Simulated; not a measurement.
# LuI2, LDA: a self-consistent calculation at fixed positions

Program: an electronic-structure code (development build), plane waves with its own PAW datasets. The cell is a known structure type with other elements put in, then strained and with its atoms displaced. It was generated, and needn't be a real material.

## Input

Lengths are in Å, energies in eV and positions fractional. Keys for the starting density, mixing and convergence are left out.

```yaml
crystal:
  lattice:
    - [4.41564, 0.047316, 0.019882]
    - [-2.166843, 3.681803, -0.003324]
    - [0.033041, 0.012698, 7.084697]
  atoms:
    - { symbol: Lu, position: [0.996649, 0.003898, 0.010596] }
    - { symbol: I, position: [0.320262, 0.700991, 0.264646] }
    - { symbol: I, position: [0.678479, 0.329997, 0.734004] }
kpoints:
  mp_grid: { grid: [5, 5, 3], shift: [0.5, 0.0, 0.0] }
magnetization:
  spin_polarized: false
scf:
  occupations: { method: fermi_dirac }
  lower_state_search: "off"
hamiltonian:
  pseudopotentials: { kind: paw }
  xc: lda
basis:
  ecutwfc: 420
```

## Result

- Free energy: -29207.5464 eV per cell, -9735.8488 eV per atom (its zero depends on the PAW datasets)
- Energy extrapolated to zero smearing: -29207.5161 eV per cell
- Valence electrons: 59
- k-points at the start of the run: 38
- Spin: not polarised

Electrons near each atom are the smooth valence density's integral over a sphere (radii in Å: Lu 1.40, I 1.40). The spheres may overlap, only waves up to 11 Å⁻¹ are summed, and the values aren't ionic charges.

| Atom | Electrons |
|---|---|
| Lu 1 | 22.78 |
| I 2 | 15.11 |
| I 3 | 15.08 |

Long-wave Fourier components of the smooth valence density, as its integral over the cell times exp(-iG·r), in electrons:

| h k l | d, Å | Re | Im |
|---|---|---|---|
| 0 0 1 | 7.084 | 19.9 | -1.52 |
| 1 0 0 | 3.829 | 8.92 | 0.37 |
| 1 -1 0 | 3.757 | 3.49 | -0.73 |
| 0 1 0 | 3.705 | 9.77 | 0.44 |
| 0 0 2 | 3.542 | -4.10 | -2.70 |
| 1 0 1 | 3.382 | -0.83 | -0.99 |
| 1 0 -1 | 3.355 | 38.9 | 1.60 |
| 1 -1 1 | 3.327 | 35.8 | 1.47 |
| 1 -1 -1 | 3.311 | 3.03 | 0.56 |
| 0 1 1 | 3.288 | 38.5 | -3.57 |
| 0 1 -1 | 3.278 | -0.99 | 2.70 |
| 1 0 2 | 2.613 | 26.1 | -1.63 |
| 1 0 -2 | 2.588 | 19.9 | 2.40 |
| 1 -1 2 | 2.585 | 24.3 | -0.40 |

This state isn't known to be the ground state.
